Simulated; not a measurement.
# Ti4Y2, a composed functional: a self-consistent calculation at fixed positions

Program: an electronic-structure code (development build), plane waves with its own PAW datasets. The cell is a known structure type with other elements put in, at an estimated volume. It was generated, and needn't be a real material.

## Input

Lengths are in Å, energies in eV and positions fractional. Keys for the starting density, mixing and convergence are left out.

```yaml
crystal:
  lattice:
    - [-2.212, 3.538276, 3.749823]
    - [4.424001, 0.0, 0.0]
    - [2.212, 3.538276, -3.749823]
  atoms:
    - { symbol: Ti, position: [0.214, 0.162, 0.89] }
    - { symbol: Ti, position: [0.61, 0.162, 0.286] }
    - { symbol: Ti, position: [0.786, 0.838, 0.11] }
    - { symbol: Ti, position: [0.39, 0.838, 0.714] }
    - { symbol: "Y", position: [0.796, 0.546, 0.704] }
    - { symbol: "Y", position: [0.204, 0.454, 0.296] }
kpoints:
  mp_grid: { grid: [4, 5, 4], shift: [0.0, 0.5, 0.0] }
magnetization:
  spin_polarized: false
scf:
  occupations: { method: fermi_dirac }
  lower_state_search: "off"
hamiltonian:
  pseudopotentials: { kind: paw }
  xc: { exchange: { b88: 0.73, rpw86: 0.27 }, correlation: lyp }
basis:
  ecutwfc: 420
```

## Result

- Free energy: -17773.5830 eV per cell, -2962.2638 eV per atom (its zero depends on the PAW datasets)
- Energy extrapolated to zero smearing: -17773.4267 eV per cell
- Valence electrons: 70
- k-points at the start of the run: 27
- Spin: not polarised

Electrons near each atom are the smooth valence density's integral over a sphere (radii in Å: Ti 1.40, Y 1.40). The spheres may overlap, only waves up to 11 Å⁻¹ are summed, and the values aren't ionic charges.

| Atom | Electrons |
|---|---|
| Ti 1 | 11.15 |
| Ti 2 | 11.15 |
| Ti 3 | 11.15 |
| Ti 4 | 11.15 |
| Y 5 | 9.10 |
| Y 6 | 9.10 |

Long-wave Fourier components of the smooth valence density, as its integral over the cell times exp(-iG·r), in electrons:

| h k l | d, Å | Re | Im |
|---|---|---|---|
| 0 0 1 | 5.147 | 6.18 | 0.00 |
| 1 0 0 | 5.147 | -6.18 | 0.00 |
| 0 1 0 | 3.810 | 5.24 | 0.00 |
| 1 -1 -1 | 3.810 | 5.23 | 0.00 |
| 1 0 -1 | 3.750 | -4.22 | 0.00 |
| 1 0 1 | 3.538 | 13.7 | 0.00 |
| 0 1 -1 | 2.652 | 12.5 | 0.00 |
| 1 1 0 | 2.652 | -12.5 | 0.00 |
| 1 -1 -2 | 2.652 | 12.5 | 0.00 |
| 2 -1 -1 | 2.652 | -12.5 | 0.00 |
| 0 1 2 | 2.593 | 19.1 | 0.00 |
| 1 1 1 | 2.593 | 19.1 | 0.00 |
| 1 -1 1 | 2.593 | 19.1 | 0.00 |
| 2 -1 0 | 2.593 | 19.1 | 0.00 |

This state isn't known to be the ground state.
